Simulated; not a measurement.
# Sm3In, r2SCAN: a self-consistent calculation at fixed positions

Program: an electronic-structure code (development build), plane waves with its own PAW datasets. The cell is strained, with displaced atoms. It was generated, and needn't be a real material.

## Input

Lengths are in Å, energies in eV and positions fractional. Keys for the starting density, mixing and convergence are left out.

```yaml
crystal:
  lattice:
    - [4.71738, 7.8e-05, -0.008496]
    - [7.8e-05, 4.865399, -0.000508]
    - [-0.008496, -0.000508, 4.877845]
  atoms:
    - { symbol: Sm, position: [0.956161, 0.463726, 0.547825] }
    - { symbol: Sm, position: [0.451706, 0.944849, 0.484896] }
    - { symbol: Sm, position: [0.520746, 0.464575, 0.998036] }
    - { symbol: In, position: [0.987851, 0.044803, 0.996261] }
kpoints:
  mp_grid: { grid: [4, 4, 4], shift: [0.0, 0.0, 0.5] }
magnetization:
  spin_polarized: false
scf:
  occupations: { method: fermi_dirac }
  lower_state_search: standard
hamiltonian:
  pseudopotentials: { kind: paw }
  xc: r2scan
basis:
  ecutwfc: 500
```

## Result

- Free energy: -30371.9509 eV per cell, -7592.9877 eV per atom (its zero depends on the PAW datasets)
- Energy extrapolated to zero smearing: -30371.7718 eV per cell
- Valence electrons: 61
- k-points at the start of the run: 32
- Spin: not polarised

Electrons near each atom are the smooth valence density's integral over a sphere (radii in Å: Sm 1.40, In 1.40). The spheres may overlap, only waves up to 11 Å⁻¹ are summed, and the values aren't ionic charges.

| Atom | Electrons |
|---|---|
| Sm 1 | 13.85 |
| Sm 2 | 13.78 |
| Sm 3 | 13.84 |
| In 4 | 11.65 |

Long-wave Fourier components of the smooth valence density, as its integral over the cell times exp(-iG·r), in electrons:

| h k l | d, Å | Re | Im |
|---|---|---|---|
| 0 0 1 | 4.878 | -1.22 | 2.88 |
| 0 1 0 | 4.865 | -2.35 | -4.27 |
| 1 0 0 | 4.717 | -1.61 | 2.04 |
| 0 1 -1 | 3.445 | -2.42 | -2.09 |
| 0 1 1 | 3.444 | -0.27 | -9.32 |
| 1 0 -1 | 3.397 | 0.30 | -1.42 |
| 1 1 0 | 3.387 | 1.79 | -11.3 |
| 1 -1 0 | 3.387 | -2.30 | -0.44 |
| 1 0 1 | 3.385 | -1.90 | 5.93 |
| 1 1 -1 | 2.785 | 27.1 | 9.00 |
| 1 -1 -1 | 2.785 | 29.5 | 1.08 |
| 1 -1 1 | 2.779 | 29.7 | -1.63 |
| 1 1 1 | 2.779 | 28.6 | 6.59 |
| 0 0 2 | 2.439 | 25.5 | -2.14 |

This state isn't known to be the ground state.
